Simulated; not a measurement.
# CsCd4Sb3, a composed functional: a self-consistent calculation at fixed positions

Program: an electronic-structure code (development build), plane waves with its own PAW datasets. The cell is a known structure type with other elements put in, then strained and with its atoms displaced. It was generated, and needn't be a real material.

## Input

Lengths are in Å, energies in eV and positions fractional. Keys for the starting density, mixing and convergence are left out.

```yaml
crystal:
  lattice:
    - [4.558113, -0.003028, 0.003458]
    - [-0.003028, 4.55664, 0.000782]
    - [0.00829, 0.001876, 10.913207]
  atoms:
    - { symbol: Cs, position: [0.026063, 0.997735, 0.519046] }
    - { symbol: Cd, position: [0.907508, 0.462807, 0.173997] }
    - { symbol: Cd, position: [0.457225, 0.004812, 0.164098] }
    - { symbol: Cd, position: [0.026691, 0.476545, 0.826042] }
    - { symbol: Cd, position: [0.441604, 0.947036, 0.84411] }
    - { symbol: Sb, position: [0.523924, 0.401201, 0.288582] }
    - { symbol: Sb, position: [0.46534, 0.511065, 0.714585] }
    - { symbol: Sb, position: [0.99446, 0.943456, 0.990668] }
kpoints:
  mp_grid: { grid: [4, 4, 2], shift: [0.0, 0.0, 0.5] }
magnetization:
  spin_polarized: false
scf:
  occupations: { method: fermi_dirac }
  lower_state_search: "off"
hamiltonian:
  pseudopotentials: { kind: paw }
  xc:
    exchange: { pbe: { weight: 1.0, kappa: 0.835, mu: 0.2351 } }
    correlation: pbe
basis:
  ecutwfc: 420
```

## Result

- Free energy: -58247.1526 eV per cell, -7280.8941 eV per atom (its zero depends on the PAW datasets)
- Energy extrapolated to zero smearing: -58247.1354 eV per cell
- Valence electrons: 134
- k-points at the start of the run: 16
- Spin: not polarised

Electrons near each atom are the smooth valence density's integral over a sphere (radii in Å: Cs 1.40, Cd 1.40, Sb 1.40). The spheres may overlap, only waves up to 11 Å⁻¹ are summed, and the values aren't ionic charges.

| Atom | Electrons |
|---|---|
| Cs 1 | 6.70 |
| Cd 2 | 19.14 |
| Cd 3 | 19.04 |
| Cd 4 | 19.05 |
| Cd 5 | 19.04 |
| Sb 6 | 13.79 |
| Sb 7 | 13.53 |
| Sb 8 | 13.33 |

Long-wave Fourier components of the smooth valence density, as its integral over the cell times exp(-iG·r), in electrons:

| h k l | d, Å | Re | Im |
|---|---|---|---|
| 0 0 1 | 10.913 | 38.0 | 1.34 |
| 0 0 2 | 5.457 | -38.9 | 1.22 |
| 1 0 0 | 4.558 | -7.44 | -5.25 |
| 0 1 0 | 4.557 | -5.30 | -3.25 |
| 1 0 1 | 4.208 | 24.1 | 3.04 |
| 0 1 1 | 4.205 | -0.79 | 2.87 |
| 0 1 -1 | 4.204 | 25.9 | 7.39 |
| 1 0 -1 | 4.204 | -6.76 | -5.56 |
| 0 0 3 | 3.638 | -39.9 | 5.21 |
| 1 0 2 | 3.501 | 36.0 | 2.43 |
| 0 1 2 | 3.498 | 30.6 | 10.0 |
| 0 1 -2 | 3.497 | 37.1 | 9.28 |
| 1 0 -2 | 3.496 | 19.5 | -0.53 |
| 1 -1 0 | 3.225 | -25.9 | -12.6 |

This state isn't known to be the ground state.
